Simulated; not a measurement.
# Co2O6Ba2, PBE: a self-consistent calculation at fixed positions

Program: an electronic-structure code (development build), plane waves with its own PAW datasets. The cell is a known structure type with other elements put in, at an estimated volume. It was generated, and needn't be a real material.

## Input

Lengths are in Å, energies in eV and positions fractional. Keys for the starting density, mixing and convergence are left out.

```yaml
crystal:
  lattice:
    - [0.0, 3.91182693, 3.91182693]
    - [3.91182693, 0.0, 3.91182693]
    - [3.91182693, 3.91182693, 0.0]
  atoms:
    - { symbol: Co, position: [0.0, 0.0, 0.0], spin: 5.0 }
    - { symbol: Co, position: [0.5, 0.5, 0.5], spin: 5.0 }
    - { symbol: O, position: [0.75, 0.25, 0.25] }
    - { symbol: O, position: [0.25, 0.75, 0.75] }
    - { symbol: O, position: [0.25, 0.75, 0.25] }
    - { symbol: O, position: [0.75, 0.25, 0.75] }
    - { symbol: O, position: [0.25, 0.25, 0.75] }
    - { symbol: O, position: [0.75, 0.75, 0.25] }
    - { symbol: Ba, position: [0.25, 0.25, 0.25] }
    - { symbol: Ba, position: [0.75, 0.75, 0.75] }
kpoints:
  mp_grid: { grid: [4, 4, 4], shift: [0.0, 0.0, 0.0] }
magnetization:
  spin_polarized: true
scf:
  occupations: { method: fermi_dirac }
hamiltonian:
  pseudopotentials: { kind: paw }
  xc: pbe
basis:
  ecutwfc: 420
```

## Result

- Free energy: -25557.4961 eV per cell, -2555.7496 eV per atom (its zero depends on the PAW datasets)
- Energy extrapolated to zero smearing: -25557.3977 eV per cell
- Valence electrons: 90
- k-points at the start of the run: 8
- Spin: collinear
- Total spin moment of the cell: about 5.4 μB

Electrons near each atom are the smooth valence density's integral over a sphere (radii in Å: Co 1.39, O 0.95, Ba 1.40). The spheres may overlap, only waves up to 11 Å⁻¹ are summed, and the values aren't ionic charges. The spin moments are the program's own, from other spheres that don't overlap.

| Atom | Electrons | Spin moment, μB |
|---|---|---|
| Co 1 | 17.31 | 1.88 |
| Co 2 | 17.31 | 1.88 |
| O 3 | 5.62 | 0.20 |
| O 4 | 5.62 | 0.20 |
| O 5 | 5.62 | 0.20 |
| O 6 | 5.62 | 0.20 |
| O 7 | 5.62 | 0.20 |
| O 8 | 5.62 | 0.20 |
| Ba 9 | 7.47 | 0.02 |
| Ba 10 | 7.47 | 0.02 |

Long-wave Fourier components of the smooth valence density, as the integral over the cell of the density times exp(-iG·r), in electrons:

| h k l | d, Å | Re | Im |
|---|---|---|---|
| 0 1 1 | 3.912 | 27.4 | 0.00 |
| 1 0 1 | 3.912 | 27.4 | 0.00 |
| 1 1 0 | 3.912 | 27.4 | 0.00 |
| 0 1 -1 | 2.766 | 21.0 | 0.00 |
| 1 0 -1 | 2.766 | 21.0 | 0.00 |
| 1 1 2 | 2.766 | 21.0 | 0.00 |
| 1 2 1 | 2.766 | 21.0 | 0.00 |
| 1 -1 0 | 2.766 | 21.0 | 0.00 |
| 2 1 1 | 2.766 | 21.0 | 0.00 |
| 0 0 2 | 2.259 | -3.42 | 0.00 |
| 0 2 0 | 2.259 | -3.42 | 0.00 |
| 2 0 0 | 2.259 | -3.42 | 0.00 |
| 2 2 2 | 2.259 | -3.42 | 0.00 |
| 0 2 2 | 1.956 | 37.6 | 0.00 |

This state isn't known to be the ground state.
